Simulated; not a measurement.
# HgO2, r2SCAN: a self-consistent calculation at fixed positions

Program: an electronic-structure code (development build), plane waves with its own PAW datasets. The cell is a known structure type with other elements put in, at an estimated volume. It was generated, and needn't be a real material.

## Input

Lengths are in Å, energies in eV and positions fractional. Keys for the starting density, mixing and convergence are left out.

```yaml
crystal:
  lattice:
    - [0.0, 2.801138, 2.801138]
    - [2.801138, 0.0, 2.801138]
    - [2.801138, 2.801138, 0.0]
  atoms:
    - { symbol: Hg, position: [0.0, 0.0, 0.0] }
    - { symbol: O, position: [0.25, 0.25, 0.25] }
    - { symbol: O, position: [0.75, 0.75, 0.75] }
kpoints:
  mp_grid: { grid: [6, 6, 6], shift: [0.0, 0.0, 0.0] }
magnetization:
  spin_polarized: false
scf:
  occupations: { method: fermi_dirac }
  lower_state_search: "off"
hamiltonian:
  pseudopotentials: { kind: paw }
  xc: r2scan
basis:
  ecutwfc: 500
```

## Result

- Free energy: -14957.8683 eV per cell, -4985.9561 eV per atom (its zero depends on the PAW datasets)
- Energy extrapolated to zero smearing: -14957.7629 eV per cell
- Valence electrons: 32
- k-points at the start of the run: 16
- Spin: not polarised

Electrons near each atom are the smooth valence density's integral over a sphere (radii in Å: Hg 1.40, O 0.95). The spheres may overlap, only waves up to 11 Å⁻¹ are summed, and the values aren't ionic charges.

| Atom | Electrons |
|---|---|
| Hg 1 | 18.29 |
| O 2 | 5.36 |
| O 3 | 5.36 |

Long-wave Fourier components of the smooth valence density, as the integral over the cell of the density times exp(-iG·r), in electrons:

| h k l | d, Å | Re | Im |
|---|---|---|---|
| 0 0 1 | 3.235 | 13.2 | 0.00 |
| 0 1 0 | 3.235 | 13.2 | 0.00 |
| 1 0 0 | 3.235 | 13.2 | 0.00 |
| 1 1 1 | 3.235 | 13.2 | 0.00 |
| 0 1 1 | 2.801 | 3.39 | 0.00 |
| 1 0 1 | 2.801 | 3.39 | 0.00 |
| 1 1 0 | 2.801 | 3.39 | 0.00 |
| 0 1 -1 | 1.981 | 13.5 | 0.00 |
| 1 0 -1 | 1.981 | 13.5 | 0.00 |
| 1 1 2 | 1.981 | 13.5 | 0.00 |
| 1 -1 0 | 1.981 | 13.5 | 0.00 |
| 1 2 1 | 1.981 | 13.5 | 0.00 |
| 2 1 1 | 1.981 | 13.5 | 0.00 |
| 0 1 2 | 1.689 | 5.76 | 0.00 |

This state isn't known to be the ground state.
